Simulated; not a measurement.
# Pd4O4, r2SCAN: a self-consistent calculation at fixed positions

Program: an electronic-structure code (development build), plane waves with its own PAW datasets. The cell is a slab in vacuum. It was generated, and needn't be a real material.

## Input

Lengths are in Å, energies in eV and positions fractional. Keys for the starting density, mixing and convergence are left out.

```yaml
crystal:
  lattice:
    - [5.060544, 0.0, 0.0]
    - [-0.013657, -2.926993, 0.0]
    - [0.0, 0.0, 27.3212922]
  atoms:
    - { symbol: Pd, position: [0.014444, 0.092338, 0.37635991] }
    - { symbol: Pd, position: [0.00584, 0.02759, 0.49419434] }
    - { symbol: Pd, position: [0.948444, 0.958786, 0.59262482] }
    - { symbol: Pd, position: [0.996723, 0.014072, 0.68888734] }
    - { symbol: O, position: [0.507354, 0.589647, 0.31111266] }
    - { symbol: O, position: [0.465923, 0.515379, 0.41203019] }
    - { symbol: O, position: [0.520338, 0.456651, 0.54075393] }
    - { symbol: O, position: [0.456814, 0.489515, 0.63720219] }
kpoints:
  mp_grid: { grid: [4, 6, 1], shift: [0.0, 0.5, 0.0] }
magnetization:
  spin_polarized: false
scf:
  occupations: { method: cold, width: 0.0557 }
  lower_state_search: "off"
hamiltonian:
  pseudopotentials: { kind: paw }
  xc: r2scan
efield:
  axis: 3
  dipole_correction: true
basis:
  ecutwfc: 500
```

## Result

- Free energy: -30187.1514 eV per cell, -3773.3939 eV per atom (its zero depends on the PAW datasets)
- Energy extrapolated to zero smearing: -30187.1495 eV per cell
- Valence electrons: 96
- k-points at the start of the run: 12
- Spin: not polarised

Electrons near each atom are the smooth valence density's integral over a sphere (radii in Å: Pd 1.40, O 0.95). The spheres may overlap, only waves up to 11 Å⁻¹ are summed, and the values aren't ionic charges.

| Atom | Electrons |
|---|---|
| Pd 1 | 16.65 |
| Pd 2 | 16.77 |
| Pd 3 | 16.80 |
| Pd 4 | 16.87 |
| O 5 | 5.08 |
| O 6 | 5.13 |
| O 7 | 5.14 |
| O 8 | 5.14 |

Long-wave Fourier components of the smooth valence density, as the integral over the cell of the density times exp(-iG·r), in electrons:

| h k l | d, Å | Re | Im |
|---|---|---|---|
| 0 0 1 | 27.321 | -69.3 | 10.6 |
| 0 0 2 | 13.661 | 14.8 | -8.96 |
| 0 0 3 | 9.107 | 19.9 | -0.54 |
| 0 0 4 | 6.830 | -16.5 | 3.24 |
| 0 0 5 | 5.464 | -2.82 | 5.77 |
| 1 0 0 | 5.061 | 38.4 | 1.52 |
| 1 0 1 | 4.976 | -31.5 | 11.8 |
| 1 0 -1 | 4.976 | -24.9 | -14.7 |
| 1 0 2 | 4.745 | 13.2 | -6.90 |
| 1 0 -2 | 4.745 | 1.87 | 9.33 |
| 0 0 6 | 4.553 | 10.5 | -14.8 |
| 1 0 3 | 4.423 | -0.92 | -8.48 |
| 1 0 -3 | 4.423 | 11.7 | 6.77 |
| 1 0 4 | 4.066 | 1.29 | 10.8 |

This state isn't known to be the ground state.
